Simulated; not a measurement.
# B4Os6Lu2, a composed functional: a self-consistent calculation at fixed positions

Program: an electronic-structure code (development build), plane waves with its own PAW datasets. The cell is strained, with displaced atoms. It was generated, and needn't be a real material.

## Input

Lengths are in Å, energies in eV and positions fractional. Keys for the starting density, mixing and convergence are left out.

```yaml
crystal:
  lattice:
    - [5.446005, 0.018178, 0.033381]
    - [-2.70726, 4.60483, -0.051609]
    - [0.037499, -0.045294, 6.311221]
  atoms:
    - { symbol: B, position: [0.326022, 0.640404, 0.010937] }
    - { symbol: B, position: [0.322054, 0.644177, 0.507359] }
    - { symbol: B, position: [0.695081, 0.359877, 0.004064] }
    - { symbol: B, position: [0.66327, 0.313406, 0.499451] }
    - { symbol: Os, position: [0.500091, 0.008417, 0.26299] }
    - { symbol: Os, position: [0.506793, 0.025184, 0.737491] }
    - { symbol: Os, position: [0.52055, 0.527916, 0.254707] }
    - { symbol: Os, position: [0.480965, 0.52315, 0.732666] }
    - { symbol: Os, position: [0.01779, 0.494629, 0.256111] }
    - { symbol: Os, position: [0.017077, 0.473239, 0.757977] }
    - { symbol: Lu, position: [0.988903, 0.98921, 0.979926] }
    - { symbol: Lu, position: [0.009403, 0.018557, 0.501337] }
kpoints:
  mp_grid: { grid: [4, 4, 3], shift: [0.5, 0.0, 0.5] }
magnetization:
  spin_polarized: false
scf:
  occupations: { method: fermi_dirac, width: 0.0468 }
  lower_state_search: "off"
hamiltonian:
  pseudopotentials: { kind: paw }
  xc: { exchange: { b88: 0.86, slater: 0.14 }, correlation: lyp }
basis:
  ecutwfc: 420
```

## Result

- Free energy: -98158.8579 eV per cell, -8179.9048 eV per atom (its zero depends on the PAW datasets)
- Energy extrapolated to zero smearing: -98158.8272 eV per cell
- Valence electrons: 158
- k-points at the start of the run: 24
- Spin: not polarised

Electrons near each atom are the smooth valence density's integral over a sphere (radii in Å: B 1.15, Os 1.40, Lu 1.40). The spheres may overlap, only waves up to 11 Å⁻¹ are summed, and the values aren't ionic charges.

| Atom | Electrons |
|---|---|
| B 1 | 3.33 |
| B 2 | 3.64 |
| B 3 | 3.10 |
| B 4 | 3.42 |
| Os 5 | 15.24 |
| Os 6 | 15.29 |
| Os 7 | 15.28 |
| Os 8 | 15.47 |
| Os 9 | 15.31 |
| Os 10 | 15.42 |
| Lu 11 | 22.98 |
| Lu 12 | 23.05 |

Long-wave Fourier components of the smooth valence density, as its integral over the cell times exp(-iG·r), in electrons:

| h k l | d, Å | Re | Im |
|---|---|---|---|
| 0 0 1 | 6.310 | -4.20 | 2.80 |
| 1 0 0 | 4.704 | 13.0 | -1.87 |
| 1 -1 0 | 4.676 | 12.9 | 8.61 |
| 0 1 0 | 4.614 | 12.1 | -2.47 |
| 1 -1 1 | 3.789 | -2.86 | 1.30 |
| 1 0 1 | 3.777 | 5.66 | 5.39 |
| 1 0 -1 | 3.766 | 1.47 | 0.06 |
| 0 1 -1 | 3.751 | -3.78 | 0.99 |
| 1 -1 -1 | 3.725 | 3.35 | -3.76 |
| 0 1 1 | 3.698 | 1.85 | 6.33 |
| 0 0 2 | 3.155 | -15.9 | 3.94 |
| 2 -1 0 | 2.723 | 21.8 | 4.46 |
| 1 1 0 | 2.686 | 19.6 | -0.60 |
| 1 -2 0 | 2.670 | 20.2 | -11.9 |

This state isn't known to be the ground state.
